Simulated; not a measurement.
# Se8Cu2Rb2Na4, a composed functional: a self-consistent calculation at fixed positions

Program: an electronic-structure code (development build), plane waves with its own PAW datasets. The cell is a known structure type with other elements put in, at an estimated volume. It was generated, and needn't be a real material.

## Input

Lengths are in Å, energies in eV and positions fractional. Keys for the starting density, mixing and convergence are left out.

```yaml
crystal:
  lattice:
    - [4.080665, 0.0, 0.0]
    - [2.040332, -6.978582, 0.0]
    - [0.0, 0.0, -14.002627]
  atoms:
    - { symbol: Se, position: [0.26108, 0.47784, 0.38974] }
    - { symbol: Se, position: [0.73892, 0.52216, 0.88974] }
    - { symbol: Se, position: [0.73892, 0.52216, 0.61026] }
    - { symbol: Se, position: [0.26108, 0.47784, 0.11026] }
    - { symbol: Se, position: [0.4256, 0.1488, 0.75] }
    - { symbol: Se, position: [0.5744, 0.8512, 0.25] }
    - { symbol: Cu, position: [0.83516, 0.32968, 0.75] }
    - { symbol: Cu, position: [0.16484, 0.67032, 0.25] }
    - { symbol: Rb, position: [0.10719, 0.78562, 0.75] }
    - { symbol: Rb, position: [0.89281, 0.21438, 0.25] }
    - { symbol: Se, position: [0.0, 0.0, 0.0] }
    - { symbol: Se, position: [0.0, 0.0, 0.5] }
    - { symbol: Na, position: [0.36588, 0.26824, 0.93847] }
    - { symbol: Na, position: [0.63412, 0.73176, 0.43847] }
    - { symbol: Na, position: [0.63412, 0.73176, 0.06153] }
    - { symbol: Na, position: [0.36588, 0.26824, 0.56153] }
kpoints:
  mp_grid: { grid: [5, 3, 2], shift: [0.0, 0.0, 0.0] }
magnetization:
  spin_polarized: false
scf:
  occupations: { method: fermi_dirac }
  lower_state_search: "off"
hamiltonian:
  pseudopotentials: { kind: paw }
  xc: { exchange: { b88: 0.2, pbe: 0.8 }, correlation: lda }
basis:
  ecutwfc: 420
```

## Result

- Free energy: -70019.6478 eV per cell, -4376.2280 eV per atom (its zero depends on the PAW datasets)
- Energy extrapolated to zero smearing: -70019.2959 eV per cell
- Valence electrons: 220
- k-points at the start of the run: 16
- Spin: not polarised

Electrons near each atom are the smooth valence density's integral over a sphere (radii in Å: Se 1.40, Cu 1.40, Rb 1.40, Na 1.40). The spheres may overlap, only waves up to 11 Å⁻¹ are summed, and the values aren't ionic charges.

| Atom | Electrons |
|---|---|
| Se 1 | 14.97 |
| Se 2 | 14.97 |
| Se 3 | 14.97 |
| Se 4 | 14.97 |
| Se 5 | 15.08 |
| Se 6 | 15.08 |
| Cu 7 | 18.65 |
| Cu 8 | 18.65 |
| Rb 9 | 7.51 |
| Rb 10 | 7.51 |
| Se 11 | 14.83 |
| Se 12 | 14.83 |
| Na 13 | 8.36 |
| Na 14 | 8.36 |
| Na 15 | 8.36 |
| Na 16 | 8.36 |

Long-wave Fourier components of the smooth valence density, as its integral over the cell times exp(-iG·r), in electrons:

| h k l | d, Å | Re | Im |
|---|---|---|---|
| 0 0 2 | 7.001 | -16.0 | 0.00 |
| 0 1 0 | 6.979 | -29.0 | 0.00 |
| 0 1 1 | 6.246 | 47.3 | 0.00 |
| 0 1 -1 | 6.246 | -47.3 | 0.00 |
| 0 1 2 | 4.943 | 12.1 | 0.00 |
| 0 1 -2 | 4.943 | 12.1 | 0.00 |
| 1 1 0 | 3.917 | 4.70 | 0.00 |
| 1 0 0 | 3.917 | 4.70 | 0.00 |
| 0 1 3 | 3.880 | -17.1 | 0.00 |
| 0 1 -3 | 3.880 | 17.1 | 0.00 |
| 1 0 1 | 3.772 | -32.8 | 0.00 |
| 1 0 -1 | 3.772 | 32.8 | 0.00 |
| 1 1 1 | 3.772 | 32.8 | 0.00 |
| 1 1 -1 | 3.772 | -32.8 | 0.00 |

This state isn't known to be the ground state.
